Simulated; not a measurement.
# Zn4Sn8, a composed functional: a self-consistent calculation at fixed positions

Program: an electronic-structure code (development build), plane waves with its own PAW datasets. The cell is disordered. It was generated, and needn't be a real material.

## Input

Lengths are in Å, energies in eV and positions fractional. Keys for the starting density, mixing and convergence are left out.

```yaml
crystal:
  lattice:
    - [5.697088, -1.090549, 0.175279]
    - [-1.034719, 7.725413, 1.048857]
    - [0.599164, 0.319305, 6.31052]
  atoms:
    - { symbol: Zn, position: [0.28574, 0.871773, 0.664921] }
    - { symbol: Zn, position: [0.868434, 0.927689, 0.687955] }
    - { symbol: Zn, position: [0.759489, 0.571574, 0.770738] }
    - { symbol: Zn, position: [0.329529, 0.584225, 0.89421] }
    - { symbol: Sn, position: [0.687241, 0.744921, 0.118876] }
    - { symbol: Sn, position: [0.886006, 0.336205, 0.558103] }
    - { symbol: Sn, position: [0.301208, 0.234872, 0.646454] }
    - { symbol: Sn, position: [0.334385, 0.272714, 0.177897] }
    - { symbol: Sn, position: [0.570309, 0.070659, 0.920187] }
    - { symbol: Sn, position: [0.681201, 0.0324, 0.342832] }
    - { symbol: Sn, position: [0.879546, 0.394682, 0.114595] }
    - { symbol: Sn, position: [0.153044, 0.872536, 0.258798] }
kpoints:
  mp_grid: { grid: [4, 3, 3], shift: [0.0, 0.0, 0.5] }
magnetization:
  spin_polarized: false
scf:
  occupations: { method: cold, width: 0.0838 }
  lower_state_search: "off"
hamiltonian:
  pseudopotentials: { kind: paw }
  xc: { exchange: r2scan, correlation: pbe }
basis:
  ecutwfc: 500
```

## Result

- Free energy: -61600.6045 eV per cell, -5133.3837 eV per atom (its zero depends on the PAW datasets)
- Energy extrapolated to zero smearing: -61600.6025 eV per cell
- Valence electrons: 160
- k-points at the start of the run: 19
- Spin: not polarised

Electrons near each atom are the smooth valence density's integral over a sphere (radii in Å: Zn 1.40, Sn 1.40). The spheres may overlap, only waves up to 11 Å⁻¹ are summed, and the values aren't ionic charges.

| Atom | Electrons |
|---|---|
| Zn 1 | 11.34 |
| Zn 2 | 11.35 |
| Zn 3 | 11.27 |
| Zn 4 | 11.27 |
| Sn 5 | 12.29 |
| Sn 6 | 12.35 |
| Sn 7 | 12.27 |
| Sn 8 | 12.29 |
| Sn 9 | 12.45 |
| Sn 10 | 12.46 |
| Sn 11 | 12.40 |
| Sn 12 | 12.25 |

Long-wave Fourier components of the smooth valence density, as its integral over the cell times exp(-iG·r), in electrons:

| h k l | d, Å | Re | Im |
|---|---|---|---|
| 0 1 0 | 7.300 | 13.0 | -6.22 |
| 0 0 1 | 6.156 | 8.11 | 7.59 |
| 1 0 0 | 5.431 | -5.12 | 9.87 |
| 0 1 1 | 5.307 | -20.6 | 3.97 |
| 1 -1 0 | 5.291 | -6.47 | -5.30 |
| 1 0 1 | 4.485 | -13.4 | 1.68 |
| 0 1 -1 | 4.272 | -10.5 | 14.3 |
| 1 -1 1 | 4.043 | 3.83 | 5.98 |
| 1 -1 -1 | 3.982 | 1.10 | 1.08 |
| 1 1 0 | 3.790 | -13.0 | -1.76 |
| 1 0 -1 | 3.756 | -17.7 | 5.51 |
| 0 2 0 | 3.650 | 0.15 | 17.4 |
| 1 -2 0 | 3.650 | -4.99 | -8.72 |
| 1 1 1 | 3.633 | -4.77 | 8.40 |

This state isn't known to be the ground state.
